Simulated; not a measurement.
# CH4, a composed functional: a self-consistent calculation at fixed positions

Program: an electronic-structure code (development build), plane waves with its own PAW datasets. The system is an isolated atom, molecule or cluster in a periodic box.

## Input

Lengths are in Å, energies in eV and positions fractional. Keys for the starting density, mixing and convergence are left out.

```yaml
crystal:
  lattice:
    - [11.889493, 0.0, 0.0]
    - [0.0, 11.783697, 0.0]
    - [0.0, 0.0, 11.965614]
  atoms:
    - { symbol: C, position: [0.479646468, 0.520893649, 0.491403134] }
    - { symbol: H, position: [0.450833903, 0.563595077, 0.570229892] }
    - { symbol: H, position: [0.432521642, 0.558138433, 0.429770108] }
    - { symbol: H, position: [0.567478358, 0.546028816, 0.489468394] }
    - { symbol: H, position: [0.472134467, 0.436404923, 0.497482674] }
kpoints:
  mp_grid: { grid: [1, 1, 1], shift: [0.0, 0.0, 0.0] }
magnetization:
  spin_polarized: false
scf:
  occupations: { method: fermi_dirac, width: 0.0124 }
  lower_state_search: "off"
hamiltonian:
  pseudopotentials: { kind: paw }
  xc:
    exchange: { pbe: { weight: 1.0, kappa: 0.766, mu: 0.1518 } }
    correlation: pbe
basis:
  ecutwfc: 420
```

## Result

- Free energy: -310.7531 eV per cell, -62.1506 eV per atom (its zero depends on the PAW datasets)
- Energy extrapolated to zero smearing: -310.7531 eV per cell
- Valence electrons: 8
- k-points at the start of the run: 1
- Spin: not polarised

Electrons near each atom are the smooth valence density's integral over a sphere (radii in Å: C 1.06, H 0.66). The spheres may overlap, only waves up to 11 Å⁻¹ are summed, and the values aren't ionic charges.

| Atom | Electrons |
|---|---|
| C 1 | 4.74 |
| H 2 | 0.83 |
| H 3 | 0.95 |
| H 4 | 0.87 |
| H 5 | 0.98 |

Long-wave Fourier components of the smooth valence density, as its integral over the cell times exp(-iG·r), in electrons:

| h k l | d, Å | Re | Im |
|---|---|---|---|
| 0 0 1 | 11.966 | -7.57 | -0.29 |
| 1 0 0 | 11.889 | -7.50 | -0.96 |
| 0 1 0 | 11.784 | -7.47 | 1.12 |
| 1 0 1 | 8.434 | 7.06 | 1.13 |
| 1 0 -1 | 8.434 | 7.14 | 0.61 |
| 0 1 1 | 8.396 | 7.10 | -0.75 |
| 0 1 -1 | 8.396 | 7.05 | -1.31 |
| 1 1 0 | 8.370 | 7.15 | -0.15 |
| 1 -1 0 | 8.370 | 6.88 | 1.91 |
| 1 1 1 | 6.858 | -6.74 | -0.12 |
| 1 1 -1 | 6.858 | -6.77 | 0.40 |
| 1 -1 1 | 6.858 | -6.47 | -1.99 |
| 1 -1 -1 | 6.858 | -6.59 | -1.49 |
| 0 0 2 | 5.983 | 6.42 | 0.53 |

This state isn't known to be the ground state.
